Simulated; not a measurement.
# Sm2Se8Ge2K2, a composed functional: a self-consistent calculation at fixed positions

Program: an electronic-structure code (development build), plane waves with its own PAW datasets. The cell is a crystal's, with a point defect. It was generated, and needn't be a real material.

## Input

Lengths are in Å, energies in eV and positions fractional. Keys for the starting density, mixing and convergence are left out.

```yaml
crystal:
  lattice:
    - [6.799031, 0.059445, -0.025536]
    - [0.06137, 6.959602, -0.015275]
    - [-2.84457, -0.043179, 8.624666]
  atoms:
    - { symbol: Sm, position: [0.28475, 0.295804, 0.447981] }
    - { symbol: Sm, position: [0.729241, 0.797113, 0.55908] }
    - { symbol: Se, position: [0.478745, 0.041356, 0.716451] }
    - { symbol: Ge, position: [0.507469, 0.534318, 0.281369] }
    - { symbol: Se, position: [0.541262, 0.524935, 0.729332] }
    - { symbol: Se, position: [0.455423, 0.013497, 0.274251] }
    - { symbol: Se, position: [0.276536, 0.761618, 0.690248] }
    - { symbol: Ge, position: [0.710718, 0.26009, 0.326497] }
    - { symbol: Se, position: [0.923831, 0.233063, 0.151649] }
    - { symbol: Se, position: [0.087644, 0.763962, 0.847992] }
    - { symbol: Se, position: [0.066746, 0.716064, 0.421916] }
    - { symbol: Se, position: [0.918817, 0.203283, 0.573884] }
    - { symbol: K, position: [0.746645, 0.781647, 0.062985] }
    - { symbol: K, position: [0.246448, 0.281566, 0.932672] }
kpoints:
  mp_grid: { grid: [3, 3, 2], shift: [0.0, 0.0, 0.5] }
magnetization:
  spin_polarized: false
scf:
  occupations: { method: fermi_dirac }
  lower_state_search: standard
hamiltonian:
  pseudopotentials: { kind: paw }
  xc: { exchange: r2scan, correlation: pbesol }
basis:
  ecutwfc: 500
```

## Result

- Free energy: -72120.3668 eV per cell, -5151.4548 eV per atom (its zero depends on the PAW datasets)
- Energy extrapolated to zero smearing: -72120.1513 eV per cell
- Valence electrons: 206
- k-points at the start of the run: 9
- Spin: not polarised

Electrons near each atom are the smooth valence density's integral over a sphere (radii in Å: Sm 1.40, Se 1.40, Ge 1.40, K 1.40). The spheres may overlap, only waves up to 11 Å⁻¹ are summed, and the values aren't ionic charges.

| Atom | Electrons |
|---|---|
| Sm 1 | 13.62 |
| Sm 2 | 13.64 |
| Se 3 | 15.12 |
| Ge 4 | 12.90 |
| Se 5 | 15.09 |
| Se 6 | 15.11 |
| Se 7 | 15.29 |
| Ge 8 | 13.23 |
| Se 9 | 15.03 |
| Se 10 | 15.18 |
| Se 11 | 15.04 |
| Se 12 | 15.15 |
| K 13 | 7.80 |
| K 14 | 7.81 |

Long-wave Fourier components of the smooth valence density, as its integral over the cell times exp(-iG·r), in electrons:

| h k l | d, Å | Re | Im |
|---|---|---|---|
| 0 0 1 | 8.614 | -43.3 | 4.52 |
| 0 1 0 | 6.959 | 6.22 | 1.92 |
| 1 0 0 | 6.448 | -13.9 | -3.03 |
| 1 0 -1 | 6.187 | -13.7 | 0.23 |
| 0 1 -1 | 5.424 | 33.5 | -2.61 |
| 0 1 1 | 5.402 | -34.1 | 4.21 |
| 1 1 0 | 4.766 | 14.0 | 3.00 |
| 1 -1 0 | 4.694 | -10.3 | -0.10 |
| 1 1 -1 | 4.665 | 1.05 | -12.3 |
| 1 -1 -1 | 4.584 | -2.37 | -3.34 |
| 1 0 1 | 4.521 | 26.4 | -3.16 |
| 0 0 2 | 4.307 | -30.9 | -0.11 |
| 1 0 -2 | 4.258 | 23.8 | 5.73 |
| 1 1 1 | 3.806 | -6.13 | -1.62 |

This state isn't known to be the ground state.
